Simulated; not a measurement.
# Co2Sc6C8, PBE: a self-consistent calculation at fixed positions

Program: an electronic-structure code (development build), plane waves with its own PAW datasets. The cell is strained, with displaced atoms. It was generated, and needn't be a real material.

## Input

Lengths are in Å, energies in eV and positions fractional. Keys for the starting density, mixing and convergence are left out.

```yaml
crystal:
  lattice:
    - [5.678439, -0.028149, 0.057782]
    - [2.86969, -6.00148, 0.107127]
    - [1.358514, 0.063043, -5.356125]
  atoms:
    - { symbol: Co, position: [0.221522, 0.005336, 0.74939] }
    - { symbol: Co, position: [0.73365, 0.001605, 0.238467] }
    - { symbol: Sc, position: [0.761646, 0.999851, 0.753956] }
    - { symbol: Sc, position: [0.235881, 0.022174, 0.226515] }
    - { symbol: Sc, position: [0.177783, 0.639944, 0.980781] }
    - { symbol: Sc, position: [0.833105, 0.3502, 0.983052] }
    - { symbol: Sc, position: [0.305017, 0.383832, 0.507177] }
    - { symbol: Sc, position: [0.71971, 0.617547, 0.496206] }
    - { symbol: C, position: [0.528907, 0.740196, 0.909183] }
    - { symbol: C, position: [0.698041, 0.758779, 0.076454] }
    - { symbol: C, position: [0.475651, 0.240835, 0.076047] }
    - { symbol: C, position: [0.298765, 0.245732, 0.905603] }
    - { symbol: C, position: [0.200969, 0.759427, 0.601103] }
    - { symbol: C, position: [0.062747, 0.744962, 0.394312] }
    - { symbol: C, position: [0.797231, 0.232906, 0.390314] }
    - { symbol: C, position: [0.948956, 0.241795, 0.581991] }
kpoints:
  mp_grid: { grid: [4, 3, 4], shift: [0.0, 0.0, 0.0] }
magnetization:
  spin_polarized: false
scf:
  occupations: { method: tetrahedron }
  lower_state_search: "off"
hamiltonian:
  pseudopotentials: { kind: paw }
  xc: pbe
basis:
  ecutwfc: 420
```

## Result

- Free energy: -25080.1771 eV per cell, -1567.5111 eV per atom (its zero depends on the PAW datasets)
- Valence electrons: 132
- k-points at the start of the run: 26
- Spin: not polarised

Electrons near each atom are the smooth valence density's integral over a sphere (radii in Å: Co 1.39, Sc 1.40, C 1.06). The spheres may overlap, only waves up to 11 Å⁻¹ are summed, and the values aren't ionic charges.

| Atom | Electrons |
|---|---|
| Co 1 | 17.36 |
| Co 2 | 17.35 |
| Sc 3 | 10.04 |
| Sc 4 | 9.98 |
| Sc 5 | 9.93 |
| Sc 6 | 9.93 |
| Sc 7 | 9.79 |
| Sc 8 | 9.74 |
| C 9 | 3.94 |
| C 10 | 3.96 |
| C 11 | 4.03 |
| C 12 | 4.02 |
| C 13 | 4.01 |
| C 14 | 3.92 |
| C 15 | 4.00 |
| C 16 | 4.05 |

Long-wave Fourier components of the smooth valence density, as its integral over the cell times exp(-iG·r), in electrons:

| h k l | d, Å | Re | Im |
|---|---|---|---|
| 0 1 0 | 5.986 | 25.5 | -2.27 |
| 0 0 1 | 5.368 | 3.29 | 2.41 |
| 1 1 0 | 5.042 | 1.80 | 0.90 |
| 1 0 0 | 4.981 | 5.74 | 0.08 |
| 1 0 1 | 4.143 | 16.9 | 3.98 |
| 1 1 1 | 4.121 | 17.9 | 4.29 |
| 0 1 -1 | 4.049 | 4.87 | 0.84 |
| 0 1 1 | 3.946 | 3.41 | -1.54 |
| 1 1 -1 | 3.349 | -14.8 | -4.53 |
| 1 0 -1 | 3.301 | -18.2 | -3.78 |
| 1 2 0 | 3.258 | -0.38 | -1.06 |
| 1 -1 0 | 3.209 | 0.51 | 0.69 |
| 0 2 0 | 2.993 | 17.2 | -4.14 |
| 1 -1 1 | 2.969 | -4.61 | 4.10 |

This state isn't known to be the ground state.
